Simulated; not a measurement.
# HoSi2Ru3, a composed functional: a self-consistent calculation at fixed positions

Program: an electronic-structure code (development build), plane waves with its own PAW datasets. The cell is a known structure type with other elements put in, at an estimated volume. It was generated, and needn't be a real material.

## Input

Lengths are in Å, energies in eV and positions fractional. Keys for the starting density, mixing and convergence are left out.

```yaml
crystal:
  lattice:
    - [2.931359, 5.077257, 0.0]
    - [-2.931359, 5.077257, 0.0]
    - [0.0, 0.0, 3.235971]
  atoms:
    - { symbol: Ho, position: [0.0, 0.0, 0.0] }
    - { symbol: Si, position: [0.3333, 0.3334, 0.0] }
    - { symbol: Si, position: [0.6666, 0.6667, 0.0] }
    - { symbol: Ru, position: [0.5, 0.5, 0.5] }
    - { symbol: Ru, position: [0.5, 0.0, 0.5] }
    - { symbol: Ru, position: [0.0, 0.5, 0.5] }
kpoints:
  mp_grid: { grid: [2, 2, 4], shift: [0, 0, 0] }
magnetization:
  spin_polarized: false
scf:
  occupations: { method: gaussian, width: 0.1517 }
hamiltonian:
  pseudopotentials: { kind: paw }
  xc:
    exchange: pbe
    correlation: pbe
    exx: [{ coeff: 0.307, omega: 1.173 }, { coeff: 0.135 }]
basis:
  ecutwfc: 420
```

## Result

The hybrid ran on the mesh above. Its free energy and density were then corrected to a 4×4×6 mesh, by adding the change that a PBE run showed between the two meshes.

- Free energy: -30232.8802 eV per cell, -5038.8134 eV per atom (its zero depends on the PAW datasets)
- Valence electrons: 77
- Spin: not polarised

Electrons near each atom are the smooth valence density's integral over a sphere (radii in Å: Ho 1.40, Si 1.40, Ru 1.40). The spheres may overlap, only waves up to 11 Å⁻¹ are summed, and the values aren't ionic charges.

| Atom | Electrons |
|---|---|
| Ho 1 | 18.70 |
| Si 2 | 4.35 |
| Si 3 | 4.35 |
| Ru 4 | 15.51 |
| Ru 5 | 15.51 |
| Ru 6 | 15.51 |

Long-wave Fourier components of the smooth valence density, as the integral over the cell of the density times exp(-iG·r), in electrons:

| h k l | d, Å | Re | Im |
|---|---|---|---|
| 0 1 0 | 5.077 | 1.57 | 0.00 |
| 1 0 0 | 5.077 | 1.55 | 0.00 |
| 1 1 0 | 5.077 | 1.55 | 0.00 |
| 0 0 1 | 3.236 | -14.4 | 0.00 |
| 1 -1 0 | 2.931 | 5.57 | 0.00 |
| 1 2 0 | 2.931 | 5.57 | 0.00 |
| 2 1 0 | 2.931 | 5.50 | 0.00 |
| 0 1 1 | 2.729 | 20.5 | 0.00 |
| 0 1 -1 | 2.729 | 20.5 | 0.00 |
| 1 0 1 | 2.729 | 20.5 | 0.00 |
| 1 0 -1 | 2.729 | 20.5 | 0.00 |
| 1 1 1 | 2.729 | 20.5 | 0.00 |
| 1 1 -1 | 2.729 | 20.5 | 0.00 |
| 0 2 0 | 2.539 | 35.4 | 0.00 |

This state isn't known to be the ground state. Spin polarisation was switched off, and a magnetic state may lie much lower.
